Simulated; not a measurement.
# Cu2Si2La, HSE06: a self-consistent calculation at fixed positions

Program: an electronic-structure code (development build), plane waves with its own PAW datasets. The cell is a known structure type with other elements put in, at an estimated volume. It was generated, and needn't be a real material.

## Input

Lengths are in Å, energies in eV and positions fractional. Keys for the starting density, mixing and convergence are left out.

```yaml
crystal:
  lattice:
    - [0.0, 4.140673, 0.0]
    - [4.140673, 0.0, 0.0]
    - [2.070337, 2.070337, -5.128843]
  atoms:
    - { symbol: Cu, position: [0.75, 0.25, 0.5] }
    - { symbol: Cu, position: [0.25, 0.75, 0.5] }
    - { symbol: Si, position: [0.378, 0.378, 0.244] }
    - { symbol: Si, position: [0.622, 0.622, 0.756] }
    - { symbol: La, position: [0.0, 0.0, 0.0] }
kpoints:
  mp_grid: { grid: [3, 3, 2], shift: [0, 0, 0] }
magnetization:
  spin_polarized: false
scf:
  occupations: { method: fermi_dirac }
hamiltonian:
  pseudopotentials: { kind: paw }
  xc: hse06
basis:
  ecutwfc: 420
```

## Result

The hybrid ran on the mesh above. Its free energy and density were then corrected to a 5×5×4 mesh, by adding the change that a PBE run showed between the two meshes.

- Free energy: -20778.5222 eV per cell, -4155.7044 eV per atom (its zero depends on the PAW datasets)
- Valence electrons: 57
- k-points at the start of the run: 8
- Spin: not polarised

Electrons near each atom are the smooth valence density's integral over a sphere (radii in Å: Cu 1.40, Si 1.40, La 1.40). The spheres may overlap, only waves up to 11 Å⁻¹ are summed, and the values aren't ionic charges.

| Atom | Electrons |
|---|---|
| Cu 1 | 18.74 |
| Cu 2 | 18.74 |
| Si 3 | 3.47 |
| Si 4 | 3.47 |
| La 5 | 8.21 |

Long-wave Fourier components of the smooth valence density, as its integral over the cell times exp(-iG·r), in electrons:

| h k l | d, Å | Re | Im |
|---|---|---|---|
| 0 0 1 | 5.129 | -26.7 | 0.00 |
| 0 1 0 | 3.840 | 2.97 | 0.00 |
| 0 1 1 | 3.840 | 2.97 | 0.00 |
| 1 0 1 | 3.840 | 2.97 | 0.00 |
| 1 0 0 | 3.840 | 2.97 | 0.00 |
| 1 1 1 | 2.928 | -23.2 | 0.00 |
| 1 -1 0 | 2.928 | -23.2 | 0.00 |
| 0 1 2 | 2.636 | 3.97 | 0.00 |
| 0 1 -1 | 2.636 | 3.97 | 0.00 |
| 1 0 2 | 2.636 | 3.97 | 0.00 |
| 1 0 -1 | 2.636 | 3.97 | 0.00 |
| 0 0 2 | 2.564 | 28.6 | 0.00 |
| 1 1 2 | 2.543 | 29.7 | 0.00 |
| 1 -1 1 | 2.543 | 29.7 | 0.00 |

This state isn't known to be the ground state.
